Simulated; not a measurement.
# O2Cu2Cs2, r2SCAN +U: a self-consistent calculation at fixed positions

Program: an electronic-structure code (development build), plane waves with its own PAW datasets. The cell matches entry 1536958 of the Crystallography Open Database, at 1.030 times its volume per atom.

## Input

Lengths are in Å, energies in eV and positions fractional. Keys for the starting density, mixing and convergence are left out.

```yaml
crystal:
  lattice:
    - [2.9784365, 5.1692207, 0.0]
    - [2.9784365, -5.1692207, 0.0]
    - [0.0, 0.0, -5.13589695]
  atoms:
    - { symbol: O, position: [0.8739, 0.1261, 0.75] }
    - { symbol: O, position: [0.1261, 0.8739, 0.25] }
    - { symbol: Cu, position: [0.0, 0.0, 0.0] }
    - { symbol: Cu, position: [0.0, 0.0, 0.5] }
    - { symbol: Cs, position: [0.3285, 0.6715, 0.75] }
    - { symbol: Cs, position: [0.6715, 0.3285, 0.25] }
kpoints:
  mp_grid: { grid: [4, 4, 4], shift: [0.5, 0.5, 0.5] }
magnetization:
  spin_polarized: true
scf:
  occupations: { method: cold, width: 0.0133 }
hamiltonian:
  pseudopotentials: { kind: paw }
  xc: r2scan
  hubbard:
    projectors: all-electron-ortho-atomic
    sites: [{ species: Cu, l: d, u: 1.85, j: 0.42 }]
basis:
  ecutwfc: 500
```

## Result

- Free energy: -25772.1938 eV per cell, -4295.3656 eV per atom (its zero depends on the PAW datasets)
- Energy extrapolated to zero smearing: -25772.1938 eV per cell
- Valence electrons: 68
- k-points at the start of the run: 12
- Spin: collinear, with every site's spin moment under 0.01 μB

Electrons near each atom are the smooth valence density's integral over a sphere (radii in Å: O 0.95, Cu 1.40, Cs 1.40). The spheres may overlap, only waves up to 11 Å⁻¹ are summed, and the values aren't ionic charges.

| Atom | Electrons |
|---|---|
| O 1 | 5.66 |
| O 2 | 5.66 |
| Cu 3 | 19.19 |
| Cu 4 | 19.19 |
| Cs 5 | 6.70 |
| Cs 6 | 6.70 |

Long-wave Fourier components of the smooth valence density, as its integral over the cell times exp(-iG·r), in electrons:

| h k l | d, Å | Re | Im |
|---|---|---|---|
| 1 -1 0 | 5.169 | 27.5 | 0.00 |
| 0 1 0 | 5.161 | 36.7 | 0.00 |
| 1 0 0 | 5.161 | 36.7 | 0.00 |
| 1 -1 1 | 3.643 | -17.1 | 0.00 |
| 1 -1 -1 | 3.643 | 17.1 | 0.00 |
| 0 1 1 | 3.641 | -0.12 | 0.00 |
| 0 1 -1 | 3.641 | 0.12 | 0.00 |
| 1 0 1 | 3.641 | 0.12 | 0.00 |
| 1 0 -1 | 3.641 | -0.12 | 0.00 |
| 1 -2 0 | 2.983 | 28.3 | 0.00 |
| 2 -1 0 | 2.983 | 28.3 | 0.00 |
| 1 1 0 | 2.978 | 43.7 | 0.00 |
| 2 -2 0 | 2.585 | 17.3 | 0.00 |
| 0 2 0 | 2.581 | 24.5 | 0.00 |

This state isn't known to be the ground state.
